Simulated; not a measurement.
# CrO2Cu, PBE: a self-consistent calculation at fixed positions

Program: an electronic-structure code (development build), plane waves with its own PAW datasets. The cell is a known structure type with other elements put in, then strained and with its atoms displaced. It was generated, and needn't be a real material.

## Input

Lengths are in Å, energies in eV and positions fractional. Keys for the starting density, mixing and convergence are left out.

```yaml
crystal:
  lattice:
    - [2.834133, 0.09722, 0.060513]
    - [-1.332871, 2.517755, -0.018541]
    - [0.068949, -1.682945, 5.931619]
  atoms:
    - { symbol: Cr, position: [0.504994, 0.998638, 0.5076], spin: 3.0 }
    - { symbol: O, position: [0.123381, 0.237159, 0.335581] }
    - { symbol: O, position: [0.880059, 0.770719, 0.665559] }
    - { symbol: Cu, position: [0.996234, 0.994743, 0.002308], spin: 1.0 }
kpoints:
  mp_grid: { grid: [7, 7, 3], shift: [0.5, 0.0, 0.5] }
magnetization:
  spin_polarized: true
scf:
  occupations: { method: fermi_dirac }
hamiltonian:
  pseudopotentials: { kind: paw }
  xc: pbe
basis:
  ecutwfc: 420
```

## Result

- Free energy: -11138.1000 eV per cell, -2784.5250 eV per atom (its zero depends on the PAW datasets)
- Energy extrapolated to zero smearing: -11138.0954 eV per cell
- Valence electrons: 45
- k-points at the start of the run: 74
- Spin: collinear
- Total spin moment of the cell: about 3.0 μB

Electrons near each atom are the smooth valence density's integral over a sphere (radii in Å: Cr 1.40, O 0.95, Cu 1.40). The spheres may overlap, only waves up to 11 Å⁻¹ are summed, and the values aren't ionic charges. The spin moments are the program's own, from other spheres that don't overlap.

| Atom | Electrons | Spin moment, μB |
|---|---|---|
| Cr 1 | 14.58 | 2.23 |
| O 2 | 5.76 | 0.02 |
| O 3 | 5.80 | 0.02 |
| Cu 4 | 18.45 | 0.04 |

Long-wave Fourier components of the smooth valence density, as its integral over the cell times exp(-iG·r), in electrons:

| h k l | d, Å | Re | Im |
|---|---|---|---|
| 0 0 1 | 5.935 | -0.47 | 0.34 |
| 0 0 2 | 2.968 | 19.4 | -1.27 |
| 1 0 0 | 2.538 | 10.7 | 0.52 |
| 0 1 -1 | 2.533 | 11.4 | 0.02 |
| 0 1 0 | 2.467 | 22.0 | 0.48 |
| 1 0 -1 | 2.424 | 22.7 | 0.61 |
| 1 -1 0 | 2.377 | 10.6 | 0.27 |
| 1 -1 1 | 2.344 | 21.6 | -0.96 |
| 1 0 1 | 2.252 | 13.1 | -0.38 |
| 0 1 -2 | 2.214 | 13.2 | 1.64 |
| 1 -1 -1 | 2.090 | 12.7 | 0.00 |
| 0 1 1 | 2.087 | -0.98 | 0.66 |
| 1 0 -2 | 2.033 | -1.11 | 0.19 |
| 1 -1 2 | 2.026 | -0.88 | 0.42 |

This state isn't known to be the ground state.
